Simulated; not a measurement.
# Ca4F8, PBE: a self-consistent calculation at fixed positions

Program: an electronic-structure code (development build), plane waves with its own PAW datasets. The cell is strained, with displaced atoms. It was generated, and needn't be a real material.

## Input

Lengths are in Å, energies in eV and positions fractional. Keys for the starting density, mixing and convergence are left out.

```yaml
crystal:
  lattice:
    - [-2.831499, 0.036443, 2.739699]
    - [2.93359, -5.529373, 2.768904]
    - [2.662816, 5.331484, 2.643901]
  atoms:
    - { symbol: Ca, position: [0.100812, 0.006433, 0.02221] }
    - { symbol: Ca, position: [0.032685, 0.502642, 0.513482] }
    - { symbol: Ca, position: [0.605701, 0.00483, 0.508685] }
    - { symbol: Ca, position: [0.429802, 0.545159, 0.034032] }
    - { symbol: F, position: [0.021101, 0.147186, 0.449789] }
    - { symbol: F, position: [0.955468, 0.64417, 0.926369] }
    - { symbol: F, position: [0.493633, 0.110379, 0.840835] }
    - { symbol: F, position: [0.511694, 0.603584, 0.375487] }
    - { symbol: F, position: [0.999769, 0.397767, 0.156311] }
    - { symbol: F, position: [0.048579, 0.881601, 0.637981] }
    - { symbol: F, position: [0.518472, 0.388841, 0.616436] }
    - { symbol: F, position: [0.488526, 0.911302, 0.158484] }
kpoints:
  mp_grid: { grid: [5, 3, 3], shift: [0.0, 0.5, 0.5] }
magnetization:
  spin_polarized: false
scf:
  occupations: { method: fermi_dirac }
  lower_state_search: "off"
hamiltonian:
  pseudopotentials: { kind: paw }
  xc: pbe
basis:
  ecutwfc: 420
```

## Result

- Free energy: -13756.9436 eV per cell, -1146.4120 eV per atom (its zero depends on the PAW datasets)
- Energy extrapolated to zero smearing: -13756.9436 eV per cell
- Valence electrons: 96
- k-points at the start of the run: 23
- Spin: not polarised

Electrons near each atom are the smooth valence density's integral over a sphere (radii in Å: Ca 1.40, F 0.96). The spheres may overlap, only waves up to 11 Å⁻¹ are summed, and the values aren't ionic charges.

| Atom | Electrons |
|---|---|
| Ca 1 | 8.66 |
| Ca 2 | 8.59 |
| Ca 3 | 8.86 |
| Ca 4 | 8.61 |
| F 5 | 6.77 |
| F 6 | 6.74 |
| F 7 | 6.74 |
| F 8 | 6.75 |
| F 9 | 6.74 |
| F 10 | 6.73 |
| F 11 | 6.73 |
| F 12 | 6.78 |

Long-wave Fourier components of the smooth valence density, as its integral over the cell times exp(-iG·r), in electrons:

| h k l | d, Å | Re | Im |
|---|---|---|---|
| 0 1 0 | 6.476 | 0.15 | 1.28 |
| 0 0 1 | 6.173 | -3.85 | -1.45 |
| 0 1 -1 | 5.425 | -1.79 | 1.15 |
| 1 0 0 | 3.937 | 0.12 | -4.58 |
| 0 1 1 | 3.887 | 1.86 | 10.8 |
| 1 -1 0 | 3.422 | -1.80 | 0.37 |
| 0 2 -1 | 3.344 | -1.82 | -0.18 |
| 1 0 -1 | 3.344 | 0.75 | -7.56 |
| 1 1 0 | 3.310 | -1.19 | -0.82 |
| 1 0 1 | 3.296 | -1.45 | -5.44 |
| 0 2 0 | 3.238 | 28.4 | -4.52 |
| 0 1 -2 | 3.217 | -1.37 | 1.06 |
| 1 -1 1 | 3.213 | 19.3 | -6.02 |
| 1 1 -1 | 3.160 | 15.2 | -5.57 |

This state isn't known to be the ground state.
